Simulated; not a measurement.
# Rb2PbCl6, B3LYP: a self-consistent calculation at fixed positions

Program: an electronic-structure code (development build), plane waves with its own PAW datasets. The cell is strained, with displaced atoms. It was generated, and needn't be a real material.

## Input

Lengths are in Å, energies in eV and positions fractional. Keys for the starting density, mixing and convergence are left out.

```yaml
crystal:
  lattice:
    - [-0.014031, 5.283038, 5.157354]
    - [4.926385, 0.201013, 4.942309]
    - [5.09969, 5.241298, 0.027708]
  atoms:
    - { symbol: Rb, position: [0.243921, 0.233158, 0.247982] }
    - { symbol: Rb, position: [0.77322, 0.734855, 0.730581] }
    - { symbol: Pb, position: [0.971735, 0.005844, 0.00269] }
    - { symbol: Cl, position: [0.790242, 0.224906, 0.23891] }
    - { symbol: Cl, position: [0.241595, 0.741713, 0.234251] }
    - { symbol: Cl, position: [0.19887, 0.746296, 0.790349] }
    - { symbol: Cl, position: [0.772814, 0.257262, 0.747222] }
    - { symbol: Cl, position: [0.230514, 0.245748, 0.761167] }
    - { symbol: Cl, position: [0.775763, 0.754427, 0.225527] }
kpoints:
  mp_grid: { grid: [2, 2, 2], shift: [0, 0, 0] }
magnetization:
  spin_polarized: false
scf:
  occupations: { method: fermi_dirac }
hamiltonian:
  pseudopotentials: { kind: paw }
  xc: b3lyp
basis:
  ecutwfc: 420
```

## Result

The hybrid ran on the mesh above. Its free energy and density were then corrected to a 3×3×3 mesh, by adding the change that a BLYP run showed between the two meshes.

- Free energy: -24999.5757 eV per cell, -2777.7306 eV per atom (its zero depends on the PAW datasets)
- Valence electrons: 74
- k-points at the start of the run: 8
- Spin: not polarised

Electrons near each atom are the smooth valence density's integral over a sphere (radii in Å: Rb 1.40, Pb 1.40, Cl 1.28). The spheres may overlap, only waves up to 11 Å⁻¹ are summed, and the values aren't ionic charges.

| Atom | Electrons |
|---|---|
| Rb 1 | 7.43 |
| Rb 2 | 7.44 |
| Pb 3 | 12.36 |
| Cl 4 | 6.31 |
| Cl 5 | 6.24 |
| Cl 6 | 6.30 |
| Cl 7 | 6.31 |
| Cl 8 | 6.24 |
| Cl 9 | 6.36 |

Long-wave Fourier components of the smooth valence density, as the integral over the cell of the density times exp(-iG·r), in electrons:

| h k l | d, Å | Re | Im |
|---|---|---|---|
| 1 0 0 | 5.958 | 18.7 | 1.77 |
| 1 1 1 | 5.931 | 12.9 | 1.23 |
| 0 0 1 | 5.895 | 14.3 | -0.32 |
| 0 1 0 | 5.629 | 11.7 | -0.27 |
| 1 0 1 | 5.155 | 8.65 | 1.02 |
| 1 1 0 | 5.029 | 8.41 | 2.01 |
| 0 1 1 | 5.016 | 9.16 | -1.58 |
| 2 1 1 | 3.690 | 9.66 | 4.06 |
| 1 1 2 | 3.655 | 10.1 | 3.25 |
| 1 0 -1 | 3.621 | 11.0 | -0.92 |
| 1 -1 0 | 3.538 | 10.1 | 1.02 |
| 0 1 -1 | 3.516 | 9.66 | 2.53 |
| 1 2 1 | 3.485 | 9.31 | 1.78 |
| 2 1 2 | 3.154 | 5.00 | 2.27 |

This state isn't known to be the ground state.
